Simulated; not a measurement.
# CrBr3Cs, r2SCAN +U: a self-consistent calculation at fixed positions

Program: an electronic-structure code (development build), plane waves with its own PAW datasets. The cell is a known structure type with other elements put in, at an estimated volume. It was generated, and needn't be a real material.

## Input

Lengths are in Å, energies in eV and positions fractional. Keys for the starting density, mixing and convergence are left out.

```yaml
crystal:
  lattice:
    - [5.40987629, 0.0, 0.0]
    - [0.0, 5.40987629, 0.0]
    - [0.0, 0.0, 5.40987629]
  atoms:
    - { symbol: Cr, position: [0.0, 0.0, 0.0], spin: 4.0 }
    - { symbol: Br, position: [0.5, 0.0, 0.0], spin: 0.6 }
    - { symbol: Br, position: [0.0, 0.5, 0.0], spin: 0.6 }
    - { symbol: Br, position: [0.0, 0.0, 0.5], spin: 0.6 }
    - { symbol: Cs, position: [0.5, 0.5, 0.5], spin: 0.6 }
kpoints:
  mp_grid: { grid: [4, 4, 4], shift: [0.5, 0.5, 0.5] }
magnetization:
  spin_polarized: true
scf:
  occupations: { method: fermi_dirac, width: 0.0803 }
hamiltonian:
  pseudopotentials: { kind: paw }
  xc: r2scan
  hubbard:
    projectors: all-electron-ortho-atomic
    sites: [{ species: Cr, l: d, u_eff: 4.11 }]
basis:
  ecutwfc: 500
```

## Result

- Free energy: -17453.0330 eV per cell, -3490.6066 eV per atom (its zero depends on the PAW datasets)
- Valence electrons: 44
- Spin: collinear
- Total spin moment of the cell: about 4.0 μB

Electrons near each atom are the smooth valence density's integral over a sphere (radii in Å: Cr 1.40, Br 1.40, Cs 1.40). The spheres may overlap, only waves up to 11 Å⁻¹ are summed, and the values aren't ionic charges. The spin moments are the program's own, from other spheres that don't overlap.

| Atom | Electrons | Spin moment, μB |
|---|---|---|
| Cr 1 | 12.68 | 3.71 |
| Br 2 | 6.15 | -0.04 |
| Br 3 | 6.16 | -0.02 |
| Br 4 | 6.17 | 0.00 |
| Cs 5 | 6.68 | 0.00 |

Eigenvalues of the Hubbard occupation matrices (spin up; spin down):

- Cr 1 3d: 0.23 0.98 0.99 0.99 0.99; 0.03 0.03 0.03 0.09 0.10

Long-wave Fourier components of the smooth valence density, as its integral over the cell times exp(-iG·r), in electrons:

| h k l | d, Å | Re | Im |
|---|---|---|---|
| 0 0 1 | 5.410 | 11.1 | 0.00 |
| 0 1 0 | 5.410 | 11.2 | 0.00 |
| 1 0 0 | 5.410 | 11.2 | 0.00 |
| 0 1 1 | 3.825 | 10.7 | 0.00 |
| 0 1 -1 | 3.825 | 10.7 | 0.00 |
| 1 0 1 | 3.825 | 10.8 | 0.00 |
| 1 0 -1 | 3.825 | 10.8 | 0.00 |
| 1 1 0 | 3.825 | 10.8 | 0.00 |
| 1 -1 0 | 3.825 | 10.8 | 0.00 |
| 1 1 1 | 3.123 | -3.04 | 0.00 |
| 1 1 -1 | 3.123 | -3.04 | 0.00 |
| 1 -1 1 | 3.123 | -3.04 | 0.00 |
| 1 -1 -1 | 3.123 | -3.04 | 0.00 |
| 0 0 2 | 2.705 | 17.9 | 0.00 |

This state isn't known to be the ground state.
